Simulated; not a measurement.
# Ni2Co2Tm, PBE: a self-consistent calculation at fixed positions

Program: an electronic-structure code (development build), plane waves with its own PAW datasets. The cell is a known structure type with other elements put in, then strained and with its atoms displaced. It was generated, and needn't be a real material.

## Input

Lengths are in Å, energies in eV and positions fractional. Keys for the starting density, mixing and convergence are left out.

```yaml
crystal:
  lattice:
    - [0.01601, 3.654127, 0.002766]
    - [3.729662, 0.01601, -0.065654]
    - [1.952778, 1.8317, -4.545837]
  atoms:
    - { symbol: Ni, position: [0.787694, 0.260472, 0.481274] }
    - { symbol: Ni, position: [0.262748, 0.79385, 0.505128] }
    - { symbol: Co, position: [0.350643, 0.367638, 0.261997] }
    - { symbol: Co, position: [0.609292, 0.620786, 0.787291] }
    - { symbol: Tm, position: [0.069469, 0.000623, 0.9626] }
kpoints:
  mp_grid: { grid: [5, 5, 4], shift: [0.5, 0.0, 0.0] }
magnetization:
  spin_polarized: false
scf:
  occupations: { method: fermi_dirac }
  lower_state_search: "off"
hamiltonian:
  pseudopotentials: { kind: paw }
  xc: pbe
basis:
  ecutwfc: 420
```

## Result

- Free energy: -34840.6720 eV per cell, -6968.1344 eV per atom (its zero depends on the PAW datasets)
- Energy extrapolated to zero smearing: -34840.3756 eV per cell
- Valence electrons: 93
- k-points at the start of the run: 51
- Spin: not polarised

Electrons near each atom are the smooth valence density's integral over a sphere (radii in Å: Ni 1.38, Co 1.39, Tm 1.40). The spheres may overlap, only waves up to 11 Å⁻¹ are summed, and the values aren't ionic charges.

| Atom | Electrons |
|---|---|
| Ni 1 | 18.59 |
| Ni 2 | 18.53 |
| Co 3 | 18.08 |
| Co 4 | 17.42 |
| Tm 5 | 21.21 |

Long-wave Fourier components of the smooth valence density, as its integral over the cell times exp(-iG·r), in electrons:

| h k l | d, Å | Re | Im |
|---|---|---|---|
| 0 0 1 | 4.512 | -10.6 | 2.75 |
| 0 1 1 | 3.489 | -9.16 | 7.04 |
| 0 1 0 | 3.403 | 1.13 | -1.24 |
| 1 0 0 | 3.389 | -0.74 | -9.80 |
| 1 0 1 | 3.385 | -4.38 | -2.78 |
| 1 1 1 | 2.621 | 13.2 | 4.37 |
| 1 -1 0 | 2.598 | 11.4 | -4.23 |
| 0 1 2 | 2.382 | 30.2 | 2.11 |
| 1 0 -1 | 2.324 | 20.7 | -3.52 |
| 1 0 2 | 2.321 | 23.4 | -1.67 |
| 0 1 -1 | 2.302 | 25.9 | -0.30 |
| 1 1 2 | 2.290 | 39.3 | -5.74 |
| 1 -1 -1 | 2.277 | 33.8 | -8.38 |
| 0 0 2 | 2.256 | 14.3 | 14.1 |

This state isn't known to be the ground state.
